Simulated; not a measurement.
# Na2N2O6, r2SCAN: a self-consistent calculation at fixed positions

Program: an electronic-structure code (development build), plane waves with its own PAW datasets. The cell matches entry 9007561 of the Crystallography Open Database, at 0.960 times its volume per atom.

## Input

Lengths are in Å, energies in eV and positions fractional. Keys for the starting density, mixing and convergence are left out.

```yaml
crystal:
  lattice:
    - [2.50108757, 1.44400069, 5.53166575]
    - [-2.50108757, 1.44400069, 5.53166575]
    - [0.0, -2.88801125, 5.53166575]
  atoms:
    - { symbol: Na, position: [0.0, 0.0, 0.0] }
    - { symbol: Na, position: [0.5, 0.5, 0.5] }
    - { symbol: "N", position: [0.25, 0.25, 0.25] }
    - { symbol: "N", position: [0.75, 0.75, 0.75] }
    - { symbol: O, position: [0.4979, 0.0021, 0.25] }
    - { symbol: O, position: [0.25, 0.4979, 0.0021] }
    - { symbol: O, position: [0.0021, 0.25, 0.4979] }
    - { symbol: O, position: [0.5021, 0.9979, 0.75] }
    - { symbol: O, position: [0.75, 0.5021, 0.9979] }
    - { symbol: O, position: [0.9979, 0.75, 0.5021] }
kpoints:
  mp_grid: { grid: [4, 4, 4], shift: [0.5, 0.5, 0.5] }
magnetization:
  spin_polarized: false
scf:
  occupations: { method: fermi_dirac, width: 0.0159 }
  lower_state_search: "off"
hamiltonian:
  pseudopotentials: { kind: paw }
  xc: r2scan
basis:
  ecutwfc: 500
```

## Result

- Free energy: -7152.7265 eV per cell, -715.2726 eV per atom (its zero depends on the PAW datasets)
- Energy extrapolated to zero smearing: -7152.7265 eV per cell
- Valence electrons: 64
- k-points at the start of the run: 10
- Spin: not polarised

Electrons near each atom are the smooth valence density's integral over a sphere (radii in Å: Na 1.40, N 1.02, O 0.95). The spheres may overlap, only waves up to 11 Å⁻¹ are summed, and the values aren't ionic charges.

| Atom | Electrons |
|---|---|
| Na 1 | 8.39 |
| Na 2 | 8.39 |
| N 3 | 6.87 |
| N 4 | 6.87 |
| O 5 | 6.05 |
| O 6 | 6.05 |
| O 7 | 6.05 |
| O 8 | 6.05 |
| O 9 | 6.05 |
| O 10 | 6.05 |

Long-wave Fourier components of the smooth valence density, as its integral over the cell times exp(-iG·r), in electrons:

| h k l | d, Å | Re | Im |
|---|---|---|---|
| 1 0 1 | 3.840 | -2.57 | 0.00 |
| 0 1 1 | 3.840 | -2.57 | 0.00 |
| 1 1 0 | 3.840 | -2.57 | 0.00 |
| 1 1 2 | 2.996 | 28.2 | 0.00 |
| 2 1 1 | 2.996 | 28.2 | 0.00 |
| 1 2 1 | 2.996 | 28.2 | 0.00 |
| 2 2 2 | 2.766 | -17.9 | 0.00 |
| 0 1 -1 | 2.501 | 9.44 | 0.00 |
| 1 -1 0 | 2.501 | 9.44 | 0.00 |
| 1 0 -1 | 2.501 | 9.44 | 0.00 |
| 1 0 2 | 2.279 | 13.9 | 0.00 |
| 0 1 2 | 2.279 | -13.9 | 0.00 |
| 2 0 1 | 2.279 | -13.9 | 0.00 |
| 2 1 0 | 2.279 | 13.9 | 0.00 |

This state isn't known to be the ground state.
